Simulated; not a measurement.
# SnV2Ni2H4, RPBE: a self-consistent calculation at fixed positions

Program: an electronic-structure code (development build), plane waves with its own PAW datasets. The cell is a known structure type with other elements put in, at an estimated volume. It was generated, and needn't be a real material.

## Input

Lengths are in Å, energies in eV and positions fractional. Keys for the starting density, mixing and convergence are left out.

```yaml
crystal:
  lattice:
    - [0.0, 3.341844, 0.0]
    - [5.499787, -1.670922, 0.0]
    - [1.404288, 0.0, -4.991585]
  atoms:
    - { symbol: Sn, position: [0.0, 0.0, 0.0] }
    - { symbol: V, position: [0.8812, 0.7624, 0.7537] }
    - { symbol: V, position: [0.1188, 0.2376, 0.2463] }
    - { symbol: Ni, position: [0.6067, 0.2134, 0.7706] }
    - { symbol: Ni, position: [0.3933, 0.7866, 0.2294] }
    - { symbol: H, position: [0.61, 0.22, 0.566] }
    - { symbol: H, position: [0.39, 0.78, 0.434] }
    - { symbol: H, position: [0.701, 0.402, 0.7762] }
    - { symbol: H, position: [0.299, 0.598, 0.2238] }
kpoints:
  mp_grid: { grid: [6, 4, 4], shift: [0.0, 0.0, 0.0] }
magnetization:
  spin_polarized: false
scf:
  occupations: { method: fermi_dirac, width: 0.0269 }
  lower_state_search: "off"
hamiltonian:
  pseudopotentials: { kind: paw }
  xc: rpbe
basis:
  ecutwfc: 420
```

## Result

- Free energy: -23595.2091 eV per cell, -2621.6899 eV per atom (its zero depends on the PAW datasets)
- Energy extrapolated to zero smearing: -23595.2036 eV per cell
- Valence electrons: 80
- k-points at the start of the run: 52
- Spin: not polarised

Electrons near each atom are the smooth valence density's integral over a sphere (radii in Å: Sn 1.40, V 1.40, Ni 1.38, H 0.66). The spheres may overlap, only waves up to 11 Å⁻¹ are summed, and the values aren't ionic charges.

| Atom | Electrons |
|---|---|
| Sn 1 | 14.08 |
| V 2 | 12.32 |
| V 3 | 12.32 |
| Ni 4 | 19.31 |
| Ni 5 | 19.31 |
| H 6 | 1.42 |
| H 7 | 1.42 |
| H 8 | 1.47 |
| H 9 | 1.47 |

Long-wave Fourier components of the smooth valence density, as its integral over the cell times exp(-iG·r), in electrons:

| h k l | d, Å | Re | Im |
|---|---|---|---|
| 0 1 0 | 5.294 | 19.5 | 0.00 |
| 0 0 1 | 4.992 | 14.6 | 0.00 |
| 0 1 1 | 4.252 | 22.2 | 0.00 |
| 0 1 -1 | 3.222 | -2.07 | 0.00 |
| 1 0 0 | 3.187 | -2.11 | 0.00 |
| 1 -1 0 | 3.187 | -2.11 | 0.00 |
| 1 0 1 | 2.791 | -22.3 | 0.00 |
| 1 -1 -1 | 2.791 | -22.3 | 0.00 |
| 0 2 1 | 2.655 | 12.7 | 0.00 |
| 0 2 0 | 2.647 | -31.2 | 0.00 |
| 1 0 -1 | 2.592 | 32.8 | 0.00 |
| 1 -1 1 | 2.592 | 32.8 | 0.00 |
| 0 1 2 | 2.538 | 6.07 | 0.00 |
| 0 0 2 | 2.496 | -31.6 | 0.00 |

This state isn't known to be the ground state.
